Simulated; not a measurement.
# HoS2Rb, a composed functional: a self-consistent calculation at fixed positions

Program: an electronic-structure code (development build), plane waves with its own PAW datasets. The cell is a known structure type with other elements put in, at an estimated volume. It was generated, and needn't be a real material.

## Input

Lengths are in Å, energies in eV and positions fractional. Keys for the starting density, mixing and convergence are left out.

```yaml
crystal:
  lattice:
    - [2.07202315, 3.58884854, 0.0]
    - [-2.07202315, 3.58884854, 0.0]
    - [-2.07202315, 1.19628018, 7.54043536]
  atoms:
    - { symbol: Ho, position: [0.5, 0.0, 0.5], spin: 4.0 }
    - { symbol: S, position: [0.2327, 0.5346, 0.6981] }
    - { symbol: S, position: [0.7673, 0.4654, 0.3019] }
    - { symbol: Rb, position: [0.0, 0.0, 0.0] }
kpoints:
  mp_grid: { grid: [5, 5, 3], shift: [0, 0, 0] }
magnetization:
  spin_polarized: true
scf:
  occupations: { method: fermi_dirac }
hamiltonian:
  pseudopotentials: { kind: paw }
  xc: { preset: r2scan0, exx: 0.28 }
basis:
  ecutwfc: 500
```

## Result

- Free energy: -16425.5678 eV per cell, -4106.3920 eV per atom (its zero depends on the PAW datasets)
- Energy extrapolated to zero smearing: -16425.5678 eV per cell
- Valence electrons: 42
- k-points at the start of the run: 24
- Spin: collinear
- Total spin moment of the cell: about 4.0 μB

Electrons near each atom are the smooth valence density's integral over a sphere (radii in Å: Ho 1.40, S 1.32, Rb 1.40). The spheres may overlap, only waves up to 11 Å⁻¹ are summed, and the values aren't ionic charges. The spin moments are the program's own, from other spheres that don't overlap.

| Atom | Electrons | Spin moment, μB |
|---|---|---|
| Ho 1 | 18.55 | 4.01 |
| S 2 | 5.40 | -0.02 |
| S 3 | 5.40 | -0.02 |
| Rb 4 | 7.48 | 0.00 |

Long-wave Fourier components of the smooth valence density, as its integral over the cell times exp(-iG·r), in electrons:

| h k l | d, Å | Re | Im |
|---|---|---|---|
| 0 0 1 | 7.540 | -14.8 | 0.00 |
| 0 0 2 | 3.770 | 14.6 | 0.00 |
| 1 1 0 | 3.545 | -8.90 | 0.00 |
| 0 1 1 | 3.545 | -8.90 | 0.00 |
| 1 0 0 | 3.545 | -8.90 | 0.00 |
| 0 1 0 | 3.421 | 12.8 | 0.00 |
| 1 1 1 | 3.421 | 12.8 | 0.00 |
| 1 0 -1 | 3.421 | 12.8 | 0.00 |
| 1 0 1 | 3.030 | 22.7 | 0.00 |
| 1 1 -1 | 3.030 | 22.7 | 0.00 |
| 0 1 2 | 3.030 | 22.7 | 0.00 |
| 0 1 -1 | 2.812 | -6.47 | 0.00 |
| 1 1 2 | 2.812 | -6.47 | 0.00 |
| 1 0 -2 | 2.812 | -6.47 | 0.00 |

This state isn't known to be the ground state. A hybrid can settle in a wrong state on a partly filled d or f shell, so these values are doubtful.
